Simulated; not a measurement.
# YNaS2, PBE: a self-consistent calculation at fixed positions

Program: an electronic-structure code (development build), plane waves with its own PAW datasets. The cell is strained, with displaced atoms. It was generated, and needn't be a real material.

## Input

Lengths are in Å, energies in eV and positions fractional. Keys for the starting density, mixing and convergence are left out.

```yaml
crystal:
  lattice:
    - [3.967427, 0.004935, -0.017083]
    - [-1.97944, 3.437604, 0.032132]
    - [-2.010854, 1.189772, 6.665991]
  atoms:
    - { symbol: "Y", position: [0.493951, 0.489935, 0.491737] }
    - { symbol: Na, position: [0.948691, 0.979699, 0.000541] }
    - { symbol: S, position: [0.237592, 0.786973, 0.727359] }
    - { symbol: S, position: [0.834674, 0.22783, 0.30118] }
kpoints:
  mp_grid: { grid: [5, 5, 3], shift: [0.0, 0.0, 0.0] }
magnetization:
  spin_polarized: false
scf:
  occupations: { method: tetrahedron }
  lower_state_search: "off"
hamiltonian:
  pseudopotentials: { kind: paw }
  xc: pbe
basis:
  ecutwfc: 420
```

## Result

- Free energy: -7146.1495 eV per cell, -1786.5374 eV per atom (its zero depends on the PAW datasets)
- Valence electrons: 32
- k-points at the start of the run: 38
- Spin: not polarised

Electrons near each atom are the smooth valence density's integral over a sphere (radii in Å: Y 1.40, Na 1.40, S 1.32). The spheres may overlap, only waves up to 11 Å⁻¹ are summed, and the values aren't ionic charges.

| Atom | Electrons |
|---|---|
| Y 1 | 8.98 |
| Na 2 | 8.24 |
| S 3 | 5.40 |
| S 4 | 5.52 |

Long-wave Fourier components of the smooth valence density, as its integral over the cell times exp(-iG·r), in electrons:

| h k l | d, Å | Re | Im |
|---|---|---|---|
| 0 0 1 | 6.649 | -3.22 | -0.22 |
| 1 -1 -1 | 3.391 | -0.80 | 1.98 |
| 1 0 0 | 3.390 | 2.63 | 1.54 |
| 0 1 0 | 3.382 | 2.22 | 0.43 |
| 0 0 2 | 3.325 | 7.17 | 1.59 |
| 0 1 1 | 3.266 | 6.37 | 2.38 |
| 1 0 -1 | 3.253 | 6.11 | 3.01 |
| 1 -1 0 | 3.232 | 7.11 | 2.17 |
| 1 -1 -2 | 2.847 | 16.3 | 0.64 |
| 1 0 1 | 2.831 | 14.9 | 1.16 |
| 0 1 -1 | 2.813 | 15.6 | 1.09 |
| 0 1 2 | 2.623 | 2.96 | -0.24 |
| 1 0 -2 | 2.606 | 2.16 | 2.26 |
| 1 -1 1 | 2.584 | 4.29 | 0.38 |

This state isn't known to be the ground state.
